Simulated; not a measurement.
# CsLiS2, PBE: a self-consistent calculation at fixed positions

Program: an electronic-structure code (development build), plane waves with its own PAW datasets. The cell is a known structure type with other elements put in, then strained and with its atoms displaced. It was generated, and needn't be a real material.

## Input

Lengths are in Å, energies in eV and positions fractional. Keys for the starting density, mixing and convergence are left out.

```yaml
crystal:
  lattice:
    - [4.027801, 0.00311, -0.013106]
    - [-2.011207, 3.474557, 0.046687]
    - [-2.036597, 1.240575, 7.337162]
  atoms:
    - { symbol: Cs, position: [0.997351, 0.015503, 0.015211] }
    - { symbol: Li, position: [0.51123, 0.505514, 0.504733] }
    - { symbol: S, position: [0.238578, 0.75568, 0.720065] }
    - { symbol: S, position: [0.796498, 0.220759, 0.297457] }
kpoints:
  mp_grid: { grid: [5, 5, 3], shift: [0.5, 0.5, 0.0] }
magnetization:
  spin_polarized: false
scf:
  occupations: { method: fermi_dirac }
  lower_state_search: "off"
hamiltonian:
  pseudopotentials: { kind: paw }
  xc: pbe
basis:
  ecutwfc: 420
```

## Result

- Free energy: -7680.4635 eV per cell, -1920.1159 eV per atom (its zero depends on the PAW datasets)
- Energy extrapolated to zero smearing: -7680.3537 eV per cell
- Valence electrons: 24
- k-points at the start of the run: 38
- Spin: not polarised

Electrons near each atom are the smooth valence density's integral over a sphere (radii in Å: Cs 1.40, Li 1.40, S 1.32). The spheres may overlap, only waves up to 11 Å⁻¹ are summed, and the values aren't ionic charges.

| Atom | Electrons |
|---|---|
| Cs 1 | 6.74 |
| Li 2 | 2.47 |
| S 3 | 5.05 |
| S 4 | 5.09 |

Long-wave Fourier components of the smooth valence density, as its integral over the cell times exp(-iG·r), in electrons:

| h k l | d, Å | Re | Im |
|---|---|---|---|
| 0 0 1 | 7.316 | 2.02 | -0.47 |
| 0 0 2 | 3.658 | -0.10 | -0.21 |
| 1 -1 -1 | 3.449 | 1.49 | 0.81 |
| 1 0 0 | 3.447 | 3.07 | 0.07 |
| 0 1 0 | 3.421 | 2.54 | -0.24 |
| 0 1 1 | 3.335 | -0.62 | -0.93 |
| 1 0 -1 | 3.318 | -0.60 | 0.66 |
| 1 -1 0 | 3.303 | -0.28 | 1.41 |
| 1 -1 -2 | 2.963 | 9.59 | 0.54 |
| 1 0 1 | 2.951 | 9.18 | -1.16 |
| 0 1 -1 | 2.906 | 9.15 | 0.58 |
| 0 1 2 | 2.756 | 2.18 | -0.56 |
| 1 0 -2 | 2.723 | 1.82 | 0.49 |
| 1 -1 1 | 2.706 | 2.66 | -0.35 |

This state isn't known to be the ground state.
